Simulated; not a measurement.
# WZnSr2O6, r2SCAN: a self-consistent calculation at fixed positions

Program: an electronic-structure code (development build), plane waves with its own PAW datasets. The cell is a known structure type with other elements put in, then strained and with its atoms displaced. It was generated, and needn't be a real material.

## Input

Lengths are in Å, energies in eV and positions fractional. Keys for the starting density, mixing and convergence are left out.

```yaml
crystal:
  lattice:
    - [0.149015, 3.874305, 3.95009]
    - [3.938333, 0.045533, 4.053572]
    - [4.079077, 4.118531, -0.095211]
  atoms:
    - { symbol: W, position: [0.998435, 0.992486, 0.023921] }
    - { symbol: Zn, position: [0.481312, 0.480748, 0.517301] }
    - { symbol: Sr, position: [0.166359, 0.25542, 0.220198] }
    - { symbol: Sr, position: [0.740823, 0.734801, 0.746939] }
    - { symbol: O, position: [0.680253, 0.299032, 0.223081] }
    - { symbol: O, position: [0.221904, 0.760531, 0.261963] }
    - { symbol: O, position: [0.272357, 0.721675, 0.752133] }
    - { symbol: O, position: [0.789803, 0.164346, 0.778659] }
    - { symbol: O, position: [0.246969, 0.274742, 0.738494] }
    - { symbol: O, position: [0.731694, 0.746794, 0.216963] }
kpoints:
  mp_grid: { grid: [4, 4, 4], shift: [0.0, 0.5, 0.0] }
magnetization:
  spin_polarized: false
scf:
  occupations: { method: fermi_dirac, width: 0.0178 }
  lower_state_search: "off"
hamiltonian:
  pseudopotentials: { kind: paw }
  xc: r2scan
basis:
  ecutwfc: 500
```

## Result

- Free energy: -24252.4066 eV per cell, -2425.2407 eV per atom (its zero depends on the PAW datasets)
- Energy extrapolated to zero smearing: -24252.4066 eV per cell
- Valence electrons: 82
- k-points at the start of the run: 32
- Spin: not polarised

Electrons near each atom are the smooth valence density's integral over a sphere (radii in Å: W 1.40, Zn 1.40, Sr 1.40, O 0.95). The spheres may overlap, only waves up to 11 Å⁻¹ are summed, and the values aren't ionic charges.

| Atom | Electrons |
|---|---|
| W 1 | 13.05 |
| Zn 2 | 12.43 |
| Sr 3 | 8.09 |
| Sr 4 | 8.02 |
| O 5 | 5.74 |
| O 6 | 5.81 |
| O 7 | 5.72 |
| O 8 | 5.78 |
| O 9 | 5.77 |
| O 10 | 5.69 |

Long-wave Fourier components of the smooth valence density, as its integral over the cell times exp(-iG·r), in electrons:

| h k l | d, Å | Re | Im |
|---|---|---|---|
| 0 0 1 | 4.786 | 3.59 | -0.10 |
| 1 1 1 | 4.639 | -4.14 | -3.59 |
| 0 1 0 | 4.561 | -1.23 | 0.23 |
| 1 0 0 | 4.408 | 1.62 | -0.74 |
| 1 1 0 | 4.046 | 17.1 | 1.82 |
| 1 0 1 | 3.962 | 17.6 | 0.26 |
| 0 1 1 | 3.926 | 16.3 | -0.77 |
| 0 1 -1 | 2.904 | 15.4 | 0.28 |
| 1 1 2 | 2.897 | 13.1 | 3.58 |
| 1 2 1 | 2.824 | 12.9 | 6.48 |
| 1 0 -1 | 2.811 | 14.1 | 5.32 |
| 2 1 1 | 2.763 | 10.6 | 6.62 |
| 1 -1 0 | 2.692 | 15.9 | 3.28 |
| 1 1 -1 | 2.476 | 0.95 | -0.97 |

This state isn't known to be the ground state.
